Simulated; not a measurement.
# Gd4Rh4, PBE: a self-consistent calculation at fixed positions

Program: an electronic-structure code (development build), plane waves with its own PAW datasets. The cell is a known structure type with other elements put in, then strained and with its atoms displaced. It was generated, and needn't be a real material.

## Input

Lengths are in Å, energies in eV and positions fractional. Keys for the starting density, mixing and convergence are left out.

```yaml
crystal:
  lattice:
    - [7.527713, 0.003286, -0.001496]
    - [0.001937, 4.438857, -0.000372]
    - [-0.001158, -0.000489, 5.827354]
  atoms:
    - { symbol: Gd, position: [0.177674, 0.253097, 0.128925] }
    - { symbol: Gd, position: [0.313535, 0.752108, 0.628084] }
    - { symbol: Gd, position: [0.674334, 0.250583, 0.371124] }
    - { symbol: Gd, position: [0.820885, 0.748973, 0.870442] }
    - { symbol: Rh, position: [0.030636, 0.263974, 0.613191] }
    - { symbol: Rh, position: [0.458276, 0.749165, 0.114551] }
    - { symbol: Rh, position: [0.539357, 0.246161, 0.878816] }
    - { symbol: Rh, position: [0.971184, 0.748014, 0.37266] }
kpoints:
  mp_grid: { grid: [3, 4, 3], shift: [0.0, 0.0, 0.5] }
magnetization:
  spin_polarized: false
scf:
  occupations: { method: fermi_dirac }
  lower_state_search: "off"
hamiltonian:
  pseudopotentials: { kind: paw }
  xc: pbe
basis:
  ecutwfc: 420
```

## Result

- Free energy: -62916.7309 eV per cell, -7864.5914 eV per atom (its zero depends on the PAW datasets)
- Energy extrapolated to zero smearing: -62914.9890 eV per cell
- Valence electrons: 140
- k-points at the start of the run: 19
- Spin: not polarised

Electrons near each atom are the smooth valence density's integral over a sphere (radii in Å: Gd 1.40, Rh 1.40). The spheres may overlap, only waves up to 11 Å⁻¹ are summed, and the values aren't ionic charges.

| Atom | Electrons |
|---|---|
| Gd 1 | 15.82 |
| Gd 2 | 15.81 |
| Gd 3 | 15.80 |
| Gd 4 | 15.81 |
| Rh 5 | 16.20 |
| Rh 6 | 16.18 |
| Rh 7 | 16.18 |
| Rh 8 | 16.20 |

Long-wave Fourier components of the smooth valence density, as its integral over the cell times exp(-iG·r), in electrons:

| h k l | d, Å | Re | Im |
|---|---|---|---|
| 1 0 0 | 7.528 | 0.85 | -0.87 |
| 0 0 1 | 5.827 | 0.23 | -0.52 |
| 1 0 -1 | 4.609 | -22.1 | 1.10 |
| 1 0 1 | 4.607 | -24.5 | -0.33 |
| 0 1 0 | 4.439 | -1.34 | 0.06 |
| 1 1 0 | 3.825 | 0.15 | 1.12 |
| 1 -1 0 | 3.822 | -3.50 | -0.65 |
| 2 0 0 | 3.764 | 14.1 | -1.31 |
| 0 1 -1 | 3.531 | 2.26 | 1.06 |
| 0 1 1 | 3.531 | -0.70 | 0.89 |
| 1 1 -1 | 3.198 | -20.0 | 0.48 |
| 1 1 1 | 3.197 | -19.4 | -0.67 |
| 1 -1 -1 | 3.196 | 21.1 | 1.34 |
| 1 -1 1 | 3.196 | 20.8 | -0.58 |

This state isn't known to be the ground state.
